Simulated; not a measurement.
# EuCl2, PBE: a self-consistent calculation at fixed positions

Program: an electronic-structure code (development build), plane waves with its own PAW datasets. The cell is a known structure type with other elements put in, at an estimated volume. It was generated, and needn't be a real material.

## Input

Lengths are in Å, energies in eV and positions fractional. Keys for the starting density, mixing and convergence are left out.

```yaml
crystal:
  lattice:
    - [0.0, 3.52462832, 3.52462832]
    - [3.52462832, 0.0, 3.52462832]
    - [3.52462832, 3.52462832, 0.0]
  atoms:
    - { symbol: Eu, position: [0.0, 0.0, 0.0], spin: 7.0 }
    - { symbol: Cl, position: [0.25, 0.25, 0.25] }
    - { symbol: Cl, position: [0.75, 0.75, 0.75] }
kpoints:
  mp_grid: { grid: [5, 5, 5], shift: [0.0, 0.0, 0.0] }
magnetization:
  spin_polarized: true
scf:
  occupations: { method: fermi_dirac }
hamiltonian:
  pseudopotentials: { kind: paw }
  xc: pbe
basis:
  ecutwfc: 420
```

## Result

- Free energy: -10932.6323 eV per cell, -3644.2108 eV per atom (its zero depends on the PAW datasets)
- Energy extrapolated to zero smearing: -10932.6317 eV per cell
- Valence electrons: 31
- k-points at the start of the run: 10
- Spin: collinear
- Total spin moment of the cell: about 7.0 μB

Electrons near each atom are the smooth valence density's integral over a sphere (radii in Å: Eu 1.40, Cl 1.28). The spheres may overlap, only waves up to 11 Å⁻¹ are summed, and the values aren't ionic charges. The spin moments are the program's own, from other spheres that don't overlap.

| Atom | Electrons | Spin moment, μB |
|---|---|---|
| Eu 1 | 14.75 | 6.89 |
| Cl 2 | 6.24 | -0.01 |
| Cl 3 | 6.24 | -0.01 |

Long-wave Fourier components of the smooth valence density, as the integral over the cell of the density times exp(-iG·r), in electrons:

| h k l | d, Å | Re | Im |
|---|---|---|---|
| 0 0 1 | 4.070 | 12.1 | 0.00 |
| 0 1 0 | 4.070 | 12.1 | 0.00 |
| 1 0 0 | 4.070 | 12.1 | 0.00 |
| 1 1 1 | 4.070 | 12.1 | 0.00 |
| 0 1 1 | 3.525 | 2.40 | 0.00 |
| 1 0 1 | 3.525 | 2.40 | 0.00 |
| 1 1 0 | 3.525 | 2.40 | 0.00 |
| 0 1 -1 | 2.492 | 13.3 | 0.00 |
| 1 0 -1 | 2.492 | 13.3 | 0.00 |
| 1 1 2 | 2.492 | 13.3 | 0.00 |
| 1 2 1 | 2.492 | 13.3 | 0.00 |
| 1 -1 0 | 2.492 | 13.3 | 0.00 |
| 2 1 1 | 2.492 | 13.3 | 0.00 |
| 0 1 2 | 2.125 | 6.69 | 0.00 |

This state isn't known to be the ground state.
